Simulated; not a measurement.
# Si2Se2Y2Co, a composed functional: a self-consistent calculation at fixed positions

Program: an electronic-structure code (development build), plane waves with its own PAW datasets. The cell is a crystal's, with a point defect. It was generated, and needn't be a real material.

## Input

Lengths are in Å, energies in eV and positions fractional. Keys for the starting density, mixing and convergence are left out.

```yaml
crystal:
  lattice:
    - [4.814295, -0.007486, -0.019453]
    - [-2.41363, 4.103174, 0.011486]
    - [-0.033748, 0.003525, 8.26436]
  atoms:
    - { symbol: Si, position: [0.307039, 0.681144, 0.74731] }
    - { symbol: Si, position: [0.670824, 0.34766, 0.262352] }
    - { symbol: Se, position: [0.993815, 2.1e-05, 0.007796] }
    - { symbol: Se, position: [0.052606, 0.069339, 0.485251] }
    - { symbol: "Y", position: [0.336058, 0.652401, 0.251925] }
    - { symbol: "Y", position: [0.665397, 0.349274, 0.739026] }
    - { symbol: Co, position: [0.466018, 0.165792, 0.049844] }
kpoints:
  mp_grid: { grid: [4, 5, 2], shift: [0.0, 0.5, 0.5] }
magnetization:
  spin_polarized: false
scf:
  occupations: { method: fermi_dirac }
  lower_state_search: "off"
hamiltonian:
  pseudopotentials: { kind: paw }
  xc:
    exchange: { pbe: { weight: 1.0, kappa: 0.678, mu: 0.255 } }
    correlation: { pbe: { weight: 1.0, beta: 0.0427 } }
basis:
  ecutwfc: 420
```

## Result

- Free energy: -25163.4735 eV per cell, -3594.7819 eV per atom (its zero depends on the PAW datasets)
- Energy extrapolated to zero smearing: -25163.3822 eV per cell
- Valence electrons: 79
- k-points at the start of the run: 20
- Spin: not polarised

Electrons near each atom are the smooth valence density's integral over a sphere (radii in Å: Si 1.40, Se 1.40, Y 1.40, Co 1.39). The spheres may overlap, only waves up to 11 Å⁻¹ are summed, and the values aren't ionic charges.

| Atom | Electrons |
|---|---|
| Si 1 | 3.14 |
| Si 2 | 3.76 |
| Se 3 | 15.22 |
| Se 4 | 14.85 |
| Y 5 | 8.92 |
| Y 6 | 8.93 |
| Co 7 | 17.39 |

Long-wave Fourier components of the smooth valence density, as its integral over the cell times exp(-iG·r), in electrons:

| h k l | d, Å | Re | Im |
|---|---|---|---|
| 0 0 1 | 8.264 | 14.4 | -7.14 |
| 1 -1 0 | 4.157 | 13.1 | -12.3 |
| 1 0 0 | 4.146 | 2.03 | -6.83 |
| 0 0 2 | 4.132 | 18.7 | -7.94 |
| 0 1 0 | 4.099 | 21.5 | -17.6 |
| 1 -1 -1 | 3.725 | -8.77 | -12.1 |
| 1 0 -1 | 3.715 | -2.88 | -1.59 |
| 1 -1 1 | 3.703 | 1.14 | -13.9 |
| 1 0 1 | 3.696 | -21.1 | 4.06 |
| 0 1 1 | 3.674 | 11.4 | -9.37 |
| 0 1 -1 | 3.671 | 4.93 | -2.34 |
| 1 -1 -2 | 2.942 | 31.2 | -11.4 |
| 1 0 -2 | 2.936 | 17.2 | -13.5 |
| 1 -1 2 | 2.920 | 15.5 | -4.47 |

This state isn't known to be the ground state.
